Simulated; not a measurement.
# Co2Cl8, PBE: a self-consistent calculation at fixed positions

Program: an electronic-structure code (development build), plane waves with its own PAW datasets. The cell is a known structure type with other elements put in, at an estimated volume. It was generated, and needn't be a real material.

## Input

Lengths are in Å, energies in eV and positions fractional. Keys for the starting density, mixing and convergence are left out.

```yaml
crystal:
  lattice:
    - [0.0, 5.830426, 3.587182]
    - [0.0, -5.830426, 3.587182]
    - [6.022597, 0.0, -3.587182]
  atoms:
    - { symbol: Co, position: [0.0, 0.0, 0.0] }
    - { symbol: Co, position: [0.75, 0.25, 0.5] }
    - { symbol: Cl, position: [0.2787, 0.0055, 0.3182] }
    - { symbol: Cl, position: [0.6873, 0.9605, 0.6818] }
    - { symbol: Cl, position: [0.7105, 0.9373, 0.1818] }
    - { symbol: Cl, position: [0.7555, 0.5287, 0.8182] }
    - { symbol: Cl, position: [0.7701, 0.4919, 0.326] }
    - { symbol: Cl, position: [0.1659, 0.4441, 0.674] }
    - { symbol: Cl, position: [0.1941, 0.4159, 0.174] }
    - { symbol: Cl, position: [0.2419, 0.0201, 0.826] }
kpoints:
  mp_grid: { grid: [4, 4, 3], shift: [0.5, 0.5, 0.5] }
magnetization:
  spin_polarized: false
scf:
  occupations: { method: gaussian, width: 0.0704 }
  lower_state_search: "off"
hamiltonian:
  pseudopotentials: { kind: paw }
  xc: pbe
basis:
  ecutwfc: 420
```

## Result

- Free energy: -18889.7477 eV per cell, -1888.9748 eV per atom (its zero depends on the PAW datasets)
- Energy extrapolated to zero smearing: -18889.7187 eV per cell
- Valence electrons: 90
- k-points at the start of the run: 16
- Spin: not polarised

Electrons near each atom are the smooth valence density's integral over a sphere (radii in Å: Co 1.39, Cl 1.28). The spheres may overlap, only waves up to 11 Å⁻¹ are summed, and the values aren't ionic charges.

| Atom | Electrons |
|---|---|
| Co 1 | 16.22 |
| Co 2 | 16.22 |
| Cl 3 | 6.05 |
| Cl 4 | 6.05 |
| Cl 5 | 6.05 |
| Cl 6 | 6.05 |
| Cl 7 | 6.02 |
| Cl 8 | 6.02 |
| Cl 9 | 6.02 |
| Cl 10 | 6.02 |

Long-wave Fourier components of the smooth valence density, as its integral over the cell times exp(-iG·r), in electrons:

| h k l | d, Å | Re | Im |
|---|---|---|---|
| 0 1 0 | 5.449 | 15.6 | -16.6 |
| 0 1 -1 | 5.449 | 16.6 | 15.6 |
| 1 0 0 | 5.449 | 16.6 | 15.6 |
| 1 0 -1 | 5.449 | 15.6 | -16.6 |
| 1 -1 1 | 4.189 | 30.8 | 0.00 |
| 1 -1 -1 | 4.189 | 30.8 | 0.00 |
| 0 1 1 | 3.356 | 12.9 | 12.9 |
| 0 1 -2 | 3.356 | 12.9 | -12.9 |
| 1 0 1 | 3.356 | 12.9 | -12.9 |
| 1 0 -2 | 3.356 | 12.9 | 12.9 |
| 1 -2 0 | 3.288 | 12.5 | -12.5 |
| 1 -2 1 | 3.288 | 12.5 | 12.5 |
| 2 -1 0 | 3.288 | 12.5 | -12.5 |
| 2 -1 -1 | 3.288 | 12.5 | 12.5 |

This state isn't known to be the ground state.
